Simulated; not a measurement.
# CuFeP2O7, LDA: a self-consistent calculation at fixed positions

Program: an electronic-structure code (development build), plane waves with its own PAW datasets. The cell is a known structure type with other elements put in, at an estimated volume, with no exact symmetry. It was generated, and needn't be a real material.

## Input

Lengths are in Å, energies in eV and positions fractional. Keys for the starting density, mixing and convergence are left out.

```yaml
crystal:
  lattice:
    - [1.73663756, -4.22012096, 0.0]
    - [2.65299465, 2.11035041, 4.19628681]
    - [-2.62966839, -2.10977156, 4.19628681]
  atoms:
    - { symbol: Cu, position: [0.7229, 0.9193, 0.5309] }
    - { symbol: Fe, position: [0.7262, 0.2909, 0.905] }
    - { symbol: P, position: [0.312, 0.403, 0.425] }
    - { symbol: P, position: [0.134, 0.809, 0.019] }
    - { symbol: O, position: [0.005, 0.249, 0.598] }
    - { symbol: O, position: [0.481, 0.265, 0.261] }
    - { symbol: O, position: [0.507, 0.54, 0.583] }
    - { symbol: O, position: [0.222, 0.533, 0.15] }
    - { symbol: O, position: [0.447, 0.995, 0.846] }
    - { symbol: O, position: [0.963, 0.659, 0.87] }
    - { symbol: O, position: [0.94, 0.973, 0.145] }
kpoints:
  mp_grid: { grid: [4, 4, 4], shift: [0.0, 0.0, 0.0] }
magnetization:
  spin_polarized: false
scf:
  occupations: { method: fermi_dirac }
  lower_state_search: "off"
hamiltonian:
  pseudopotentials: { kind: paw }
  xc: lda
basis:
  ecutwfc: 420
```

## Result

- Free energy: -16311.7906 eV per cell, -1482.8901 eV per atom (its zero depends on the PAW datasets)
- Energy extrapolated to zero smearing: -16311.5868 eV per cell
- Valence electrons: 87
- k-points at the start of the run: 36
- Spin: not polarised

Electrons near each atom are the smooth valence density's integral over a sphere (radii in Å: Cu 1.40, Fe 1.40, P 1.39, O 0.95). The spheres may overlap, only waves up to 11 Å⁻¹ are summed, and the values aren't ionic charges.

| Atom | Electrons |
|---|---|
| Cu 1 | 18.40 |
| Fe 2 | 15.63 |
| P 3 | 9.64 |
| P 4 | 9.28 |
| O 5 | 5.88 |
| O 6 | 5.93 |
| O 7 | 5.81 |
| O 8 | 5.90 |
| O 9 | 5.81 |
| O 10 | 5.92 |
| O 11 | 5.82 |

Long-wave Fourier components of the smooth valence density, as its integral over the cell times exp(-iG·r), in electrons:

| h k l | d, Å | Re | Im |
|---|---|---|---|
| 0 1 0 | 5.141 | 6.66 | -6.75 |
| 0 0 1 | 5.128 | -1.08 | 9.45 |
| 1 0 0 | 4.381 | -3.24 | 20.5 |
| 0 1 1 | 4.196 | -7.81 | -4.70 |
| 1 -1 0 | 3.770 | -2.61 | 9.64 |
| 1 0 1 | 3.770 | -5.68 | -7.38 |
| 0 1 -1 | 3.246 | -8.90 | -8.64 |
| 1 -1 1 | 3.048 | -20.1 | -35.1 |
| 1 1 1 | 3.033 | 25.6 | -5.34 |
| 1 -1 -1 | 3.028 | -21.8 | -13.2 |
| 1 1 0 | 3.022 | 3.75 | 19.2 |
| 1 0 -1 | 3.017 | 18.8 | -5.76 |
| 0 2 1 | 2.571 | -10.1 | -12.4 |
| 0 2 0 | 2.571 | 2.98 | 13.3 |

This state isn't known to be the ground state.
